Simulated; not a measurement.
# AuSi2, HSE06: a self-consistent calculation at fixed positions

Program: an electronic-structure code (development build), plane waves with its own PAW datasets. The cell is a known structure type with other elements put in, then strained and with its atoms displaced. It was generated, and needn't be a real material.

## Input

Lengths are in Å, energies in eV and positions fractional. Keys for the starting density, mixing and convergence are left out.

```yaml
crystal:
  lattice:
    - [0.013313, 2.90574, 2.840628]
    - [2.946959, -0.023503, 2.877444]
    - [2.951998, 2.947595, -0.028542]
  atoms:
    - { symbol: Au, position: [0.936844, 0.065124, 0.012414] }
    - { symbol: Si, position: [0.177547, 0.222834, 0.278515] }
    - { symbol: Si, position: [0.723763, 0.718251, 0.686372] }
kpoints:
  mp_grid: { grid: [4, 3, 3], shift: [0, 0, 0] }
magnetization:
  spin_polarized: false
scf:
  occupations: { method: fermi_dirac }
hamiltonian:
  pseudopotentials: { kind: paw }
  xc: hse06
basis:
  ecutwfc: 420
```

## Result

The hybrid ran on the mesh above. Its free energy and density were then corrected to a 5×5×5 mesh, by adding the change that a PBE run showed between the two meshes.

- Free energy: -14422.7866 eV per cell, -4807.5955 eV per atom (its zero depends on the PAW datasets)
- Valence electrons: 27
- k-points at the start of the run: 19
- Spin: not polarised

Electrons near each atom are the smooth valence density's integral over a sphere (radii in Å: Au 1.40, Si 1.40). The spheres may overlap, only waves up to 11 Å⁻¹ are summed, and the values aren't ionic charges.

| Atom | Electrons |
|---|---|
| Au 1 | 18.50 |
| Si 2 | 3.62 |
| Si 3 | 3.67 |

Long-wave Fourier components of the smooth valence density, as its integral over the cell times exp(-iG·r), in electrons:

| h k l | d, Å | Re | Im |
|---|---|---|---|
| 0 0 1 | 3.398 | 12.0 | -1.10 |
| 0 1 0 | 3.391 | 11.8 | -5.15 |
| 1 1 1 | 3.353 | 13.1 | -0.95 |
| 1 0 0 | 3.333 | 12.1 | 5.05 |
| 0 1 1 | 2.943 | 8.33 | -5.92 |
| 1 0 1 | 2.938 | 9.11 | 2.80 |
| 1 1 0 | 2.873 | 9.61 | -1.00 |
| 1 1 2 | 2.086 | 7.46 | -1.22 |
| 0 1 -1 | 2.078 | 7.15 | -2.42 |
| 1 -1 0 | 2.073 | 5.23 | 5.38 |
| 1 2 1 | 2.059 | 6.46 | -3.48 |
| 1 0 -1 | 2.053 | 6.53 | 3.36 |
| 2 1 1 | 2.031 | 6.87 | 2.22 |
| 1 0 2 | 1.782 | 5.29 | 1.28 |

This state isn't known to be the ground state.
